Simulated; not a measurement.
# YbGe2Al2, PBE: a self-consistent calculation at fixed positions

Program: an electronic-structure code (development build), plane waves with its own PAW datasets. The cell matches entry 1519095 of the Crystallography Open Database, at 0.991 times its volume per atom.

## Input

Lengths are in Å, energies in eV and positions fractional. Keys for the starting density, mixing and convergence are left out.

```yaml
crystal:
  lattice:
    - [2.082899, 3.607686, 0.0]
    - [-2.082899, 3.607686, 0.0]
    - [0.0, 0.0, 7.046667]
  atoms:
    - { symbol: Yb, position: [0.0, 0.0, 0.0] }
    - { symbol: Ge, position: [0.33333, 0.33334, 0.2585] }
    - { symbol: Ge, position: [0.66667, 0.66666, 0.7415] }
    - { symbol: Al, position: [0.33333, 0.33334, 0.6323] }
    - { symbol: Al, position: [0.66667, 0.66666, 0.3677] }
kpoints:
  mp_grid: { grid: [5, 5, 3], shift: [0.0, 0.0, 0.5] }
magnetization:
  spin_polarized: false
scf:
  occupations: { method: fermi_dirac }
  lower_state_search: "off"
hamiltonian:
  pseudopotentials: { kind: paw }
  xc: pbe
basis:
  ecutwfc: 420
```

## Result

- Free energy: -23461.9885 eV per cell, -4692.3977 eV per atom (its zero depends on the PAW datasets)
- Energy extrapolated to zero smearing: -23461.9328 eV per cell
- Valence electrons: 58
- k-points at the start of the run: 12
- Spin: not polarised

Electrons near each atom are the smooth valence density's integral over a sphere (radii in Å: Yb 1.40, Ge 1.40, Al 1.40). The spheres may overlap, only waves up to 11 Å⁻¹ are summed, and the values aren't ionic charges.

| Atom | Electrons |
|---|---|
| Yb 1 | 22.03 |
| Ge 2 | 13.21 |
| Ge 3 | 13.21 |
| Al 4 | 2.19 |
| Al 5 | 2.19 |

Long-wave Fourier components of the smooth valence density, as its integral over the cell times exp(-iG·r), in electrons:

| h k l | d, Å | Re | Im |
|---|---|---|---|
| 0 0 1 | 7.047 | 17.6 | 0.00 |
| 0 1 0 | 3.608 | 6.45 | 0.00 |
| 1 0 0 | 3.608 | 6.45 | 0.00 |
| 1 1 0 | 3.608 | 6.45 | 0.00 |
| 0 0 2 | 3.523 | -3.39 | 0.00 |
| 0 1 1 | 3.211 | 1.35 | 0.00 |
| 0 1 -1 | 3.211 | 34.7 | 0.00 |
| 1 0 1 | 3.211 | 1.35 | 0.00 |
| 1 0 -1 | 3.211 | 34.7 | 0.00 |
| 1 1 1 | 3.211 | 34.7 | 0.00 |
| 1 1 -1 | 3.211 | 1.35 | 0.00 |
| 0 1 2 | 2.521 | 24.7 | 0.00 |
| 0 1 -2 | 2.521 | 21.9 | 0.00 |
| 1 0 2 | 2.521 | 24.7 | 0.00 |

This state isn't known to be the ground state.
